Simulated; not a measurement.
# Pd3LuB, PBE: a self-consistent calculation at fixed positions

Program: an electronic-structure code (development build), plane waves with its own PAW datasets. The cell matches entry 1511229 of the Crystallography Open Database, at 0.971 times its volume per atom.

## Input

Lengths are in Å, energies in eV and positions fractional. Keys for the starting density, mixing and convergence are left out.

```yaml
crystal:
  lattice:
    - [4.050201, 0.0, 0.0]
    - [0.0, 4.050201, 0.0]
    - [0.0, 0.0, 4.050201]
  atoms:
    - { symbol: Pd, position: [0.0, 0.5, 0.5] }
    - { symbol: Pd, position: [0.5, 0.0, 0.5] }
    - { symbol: Pd, position: [0.5, 0.5, 0.0] }
    - { symbol: Lu, position: [0.0, 0.0, 0.0] }
    - { symbol: B, position: [0.5, 0.5, 0.5] }
kpoints:
  mp_grid: { grid: [5, 5, 5], shift: [0.0, 0.0, 0.0] }
magnetization:
  spin_polarized: false
scf:
  occupations: { method: gaussian, width: 0.031 }
  lower_state_search: "off"
hamiltonian:
  pseudopotentials: { kind: paw }
  xc: pbe
basis:
  ecutwfc: 420
```

## Result

- Free energy: -35808.7481 eV per cell, -7161.7496 eV per atom (its zero depends on the PAW datasets)
- Energy extrapolated to zero smearing: -35808.7454 eV per cell
- Valence electrons: 82
- k-points at the start of the run: 10
- Spin: not polarised

Electrons near each atom are the smooth valence density's integral over a sphere (radii in Å: Pd 1.40, Lu 1.40, B 1.15). The spheres may overlap, only waves up to 11 Å⁻¹ are summed, and the values aren't ionic charges.

| Atom | Electrons |
|---|---|
| Pd 1 | 17.84 |
| Pd 2 | 17.84 |
| Pd 3 | 17.84 |
| Lu 4 | 23.08 |
| B 5 | 3.72 |

Long-wave Fourier components of the smooth valence density, as its integral over the cell times exp(-iG·r), in electrons:

| h k l | d, Å | Re | Im |
|---|---|---|---|
| 0 0 1 | 4.050 | 3.89 | 0.00 |
| 0 1 0 | 4.050 | 3.89 | 0.00 |
| 1 0 0 | 4.050 | 3.89 | 0.00 |
| 0 1 1 | 2.864 | 6.74 | 0.00 |
| 0 1 -1 | 2.864 | 6.74 | 0.00 |
| 1 0 1 | 2.864 | 6.74 | 0.00 |
| 1 0 -1 | 2.864 | 6.74 | 0.00 |
| 1 1 0 | 2.864 | 6.74 | 0.00 |
| 1 -1 0 | 2.864 | 6.74 | 0.00 |
| 1 1 1 | 2.338 | 40.9 | 0.00 |
| 1 1 -1 | 2.338 | 40.9 | 0.00 |
| 1 -1 1 | 2.338 | 40.9 | 0.00 |
| 1 -1 -1 | 2.338 | 40.9 | 0.00 |
| 0 0 2 | 2.025 | 35.7 | 0.00 |

This state isn't known to be the ground state.
